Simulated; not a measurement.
# CsCdCl3As3CaSn, PBE: a self-consistent calculation at fixed positions

Program: an electronic-structure code (development build), plane waves with its own PAW datasets. The cell is a stack of two films. It was generated, and needn't be a real material.

## Input

Lengths are in Å, energies in eV and positions fractional. Keys for the starting density, mixing and convergence are left out.

```yaml
crystal:
  lattice:
    - [5.079438, 0.019336, 0.019285]
    - [-0.019336, -5.105609, 0.063248]
    - [0.041372, -0.135683, 10.93833]
  atoms:
    - { symbol: Cs, position: [0.106708, 0.153346, 0.377631] }
    - { symbol: Cd, position: [0.630239, 0.668253, 0.129498] }
    - { symbol: Cl, position: [0.12412, 0.649582, 0.123978] }
    - { symbol: Cl, position: [0.620031, 0.655554, 0.374628] }
    - { symbol: Cl, position: [0.63326, 0.160655, 0.126913] }
    - { symbol: As, position: [0.50649, 0.340579, 0.651864] }
    - { symbol: As, position: [0.016016, 0.844161, 0.657081] }
    - { symbol: As, position: [0.523021, 0.832189, 0.859517] }
    - { symbol: Ca, position: [0.529112, 0.852411, 0.651624] }
    - { symbol: Sn, position: [0.007004, 0.345775, 0.865646] }
kpoints:
  mp_grid: { grid: [4, 4, 2], shift: [0.5, 0.5, 0.5] }
magnetization:
  spin_polarized: false
scf:
  occupations: { method: fermi_dirac, width: 0.0535 }
  lower_state_search: "off"
hamiltonian:
  pseudopotentials: { kind: paw }
  xc: pbe
basis:
  ecutwfc: 420
```

## Result

- Free energy: -39575.2455 eV per cell, -3957.5246 eV per atom (its zero depends on the PAW datasets)
- Energy extrapolated to zero smearing: -39575.2316 eV per cell
- Valence electrons: 119
- k-points at the start of the run: 16
- Spin: not polarised

Electrons near each atom are the smooth valence density's integral over a sphere (radii in Å: Cs 1.40, Cd 1.40, Cl 1.28, As 1.40, Ca 1.40, Sn 1.40). The spheres may overlap, only waves up to 11 Å⁻¹ are summed, and the values aren't ionic charges.

| Atom | Electrons |
|---|---|
| Cs 1 | 6.69 |
| Cd 2 | 18.67 |
| Cl 3 | 6.24 |
| Cl 4 | 6.20 |
| Cl 5 | 6.24 |
| As 6 | 13.85 |
| As 7 | 13.88 |
| As 8 | 13.86 |
| Ca 9 | 9.26 |
| Sn 10 | 11.84 |

Long-wave Fourier components of the smooth valence density, as its integral over the cell times exp(-iG·r), in electrons:

| h k l | d, Å | Re | Im |
|---|---|---|---|
| 0 0 1 | 10.936 | 8.25 | 18.8 |
| 0 0 2 | 5.468 | -17.0 | -24.9 |
| 0 1 0 | 5.104 | -3.44 | 22.6 |
| 1 0 0 | 5.079 | -20.3 | 14.9 |
| 0 1 1 | 4.670 | -5.17 | 18.1 |
| 1 0 1 | 4.620 | 3.66 | 9.08 |
| 1 0 -1 | 4.593 | -11.6 | 8.19 |
| 0 1 -1 | 4.582 | -12.0 | -2.48 |
| 0 1 2 | 3.778 | 13.6 | -0.20 |
| 1 0 2 | 3.736 | 13.5 | 13.8 |
| 1 0 -2 | 3.707 | -6.56 | -16.1 |
| 0 1 -2 | 3.686 | -17.2 | -7.84 |
| 0 0 3 | 3.645 | -0.90 | -4.73 |
| 1 -1 0 | 3.614 | 13.1 | 8.91 |

This state isn't known to be the ground state.
